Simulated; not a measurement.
# Li2PbMg, a composed functional: a self-consistent calculation at fixed positions

Program: an electronic-structure code (development build), plane waves with its own PAW datasets. The cell is a known structure type with other elements put in, then strained and with its atoms displaced. It was generated, and needn't be a real material.

## Input

Lengths are in Å, energies in eV and positions fractional. Keys for the starting density, mixing and convergence are left out.

```yaml
crystal:
  lattice:
    - [-0.003659, 3.362413, 3.348863]
    - [3.357053, -0.003933, 3.349137]
    - [3.359326, 3.36496, -0.006206]
  atoms:
    - { symbol: Li, position: [0.271476, 0.279376, 0.251592] }
    - { symbol: Li, position: [0.821587, 0.66566, 0.824074] }
    - { symbol: Pb, position: [0.539301, 0.564477, 0.389976] }
    - { symbol: Mg, position: [0.013623, 0.009073, 0.963615] }
kpoints:
  mp_grid: { grid: [5, 5, 5], shift: [0.0, 0.0, 0.0] }
magnetization:
  spin_polarized: false
scf:
  occupations: { method: fermi_dirac }
  lower_state_search: "off"
hamiltonian:
  pseudopotentials: { kind: paw }
  xc: { exchange: { slater: 0.52, rpbe: 0.48 }, correlation: lda }
basis:
  ecutwfc: 420
```

## Result

- Free energy: -14131.1232 eV per cell, -3532.7808 eV per atom (its zero depends on the PAW datasets)
- Energy extrapolated to zero smearing: -14131.1032 eV per cell
- Valence electrons: 30
- k-points at the start of the run: 63
- Spin: not polarised

Electrons near each atom are the smooth valence density's integral over a sphere (radii in Å: Li 1.40, Pb 1.40, Mg 1.40). The spheres may overlap, only waves up to 11 Å⁻¹ are summed, and the values aren't ionic charges.

| Atom | Electrons |
|---|---|
| Li 1 | 2.80 |
| Li 2 | 3.09 |
| Pb 3 | 12.25 |
| Mg 4 | 8.87 |

Long-wave Fourier components of the smooth valence density, as the integral over the cell of the density times exp(-iG·r), in electrons:

| h k l | d, Å | Re | Im |
|---|---|---|---|
| 0 0 1 | 3.883 | 1.32 | -4.50 |
| 0 1 0 | 3.880 | -2.38 | 3.02 |
| 1 0 0 | 3.879 | -0.71 | 1.46 |
| 1 1 1 | 3.874 | -1.76 | 0.36 |
| 1 0 1 | 3.366 | 11.8 | 6.57 |
| 0 1 1 | 3.360 | 11.5 | 3.92 |
| 1 1 0 | 3.352 | 10.2 | -5.68 |
| 1 -1 0 | 2.378 | 14.3 | -0.58 |
| 1 1 2 | 2.377 | 12.7 | 3.91 |
| 0 1 -1 | 2.377 | 11.0 | -5.64 |
| 1 0 -1 | 2.375 | 12.4 | -6.55 |
| 2 1 1 | 2.373 | 14.2 | -3.04 |
| 1 2 1 | 2.371 | 14.4 | -2.34 |
| 1 0 2 | 2.030 | 2.42 | -0.61 |

This state isn't known to be the ground state.
